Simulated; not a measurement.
# Rb2Fe6Pt, PBE: a self-consistent calculation at fixed positions

Program: an electronic-structure code (development build), plane waves with its own PAW datasets. The cell is a known structure type with other elements put in, then strained and with its atoms displaced. It was generated, and needn't be a real material.

## Input

Lengths are in Å, energies in eV and positions fractional. Keys for the starting density, mixing and convergence are left out.

```yaml
crystal:
  lattice:
    - [0.052307, 4.393271, 4.443963]
    - [4.166608, 0.002392, 4.493878]
    - [4.130022, 4.4066, 0.038978]
  atoms:
    - { symbol: Rb, position: [0.266629, 0.231009, 0.234297] }
    - { symbol: Rb, position: [0.739285, 0.739776, 0.726358] }
    - { symbol: Fe, position: [0.234713, 0.241671, 0.738824] }
    - { symbol: Fe, position: [0.789225, 0.726397, 0.198264] }
    - { symbol: Fe, position: [0.805289, 0.246358, 0.262709] }
    - { symbol: Fe, position: [0.244183, 0.714778, 0.763377] }
    - { symbol: Fe, position: [0.265336, 0.718252, 0.273768] }
    - { symbol: Fe, position: [0.725294, 0.235379, 0.78035] }
    - { symbol: Pt, position: [0.976554, 0.0065, 0.002463] }
kpoints:
  mp_grid: { grid: [4, 4, 4], shift: [0.0, 0.5, 0.5] }
magnetization:
  spin_polarized: false
scf:
  occupations: { method: fermi_dirac }
  lower_state_search: "off"
hamiltonian:
  pseudopotentials: { kind: paw }
  xc: pbe
basis:
  ecutwfc: 420
```

## Result

- Free energy: -45921.5010 eV per cell, -5102.3890 eV per atom (its zero depends on the PAW datasets)
- Energy extrapolated to zero smearing: -45921.0479 eV per cell
- Valence electrons: 132
- k-points at the start of the run: 32
- Spin: not polarised

Electrons near each atom are the smooth valence density's integral over a sphere (radii in Å: Rb 1.40, Fe 1.40, Pt 1.40). The spheres may overlap, only waves up to 11 Å⁻¹ are summed, and the values aren't ionic charges.

| Atom | Electrons |
|---|---|
| Rb 1 | 7.69 |
| Rb 2 | 7.66 |
| Fe 3 | 15.62 |
| Fe 4 | 15.85 |
| Fe 5 | 15.80 |
| Fe 6 | 15.65 |
| Fe 7 | 15.31 |
| Fe 8 | 15.91 |
| Pt 9 | 18.15 |

Long-wave Fourier components of the smooth valence density, as its integral over the cell times exp(-iG·r), in electrons:

| h k l | d, Å | Re | Im |
|---|---|---|---|
| 1 1 1 | 5.021 | 6.24 | 2.43 |
| 0 1 0 | 5.016 | 9.51 | -1.27 |
| 0 0 1 | 4.959 | 18.5 | 0.34 |
| 1 0 0 | 4.938 | 20.0 | 0.90 |
| 1 1 0 | 4.449 | 27.5 | 3.80 |
| 1 0 1 | 4.399 | 27.9 | 1.44 |
| 0 1 1 | 4.122 | 27.2 | 2.73 |
| 0 1 -1 | 3.132 | -2.76 | -0.84 |
| 2 1 1 | 3.124 | -6.54 | -5.52 |
| 1 2 1 | 3.055 | -1.34 | -1.04 |
| 1 1 2 | 3.013 | -4.75 | 20.8 |
| 1 -1 0 | 3.002 | -3.48 | 6.07 |
| 1 0 -1 | 2.993 | -2.42 | 12.6 |
| 1 2 0 | 2.677 | 0.41 | -0.18 |

This state isn't known to be the ground state.
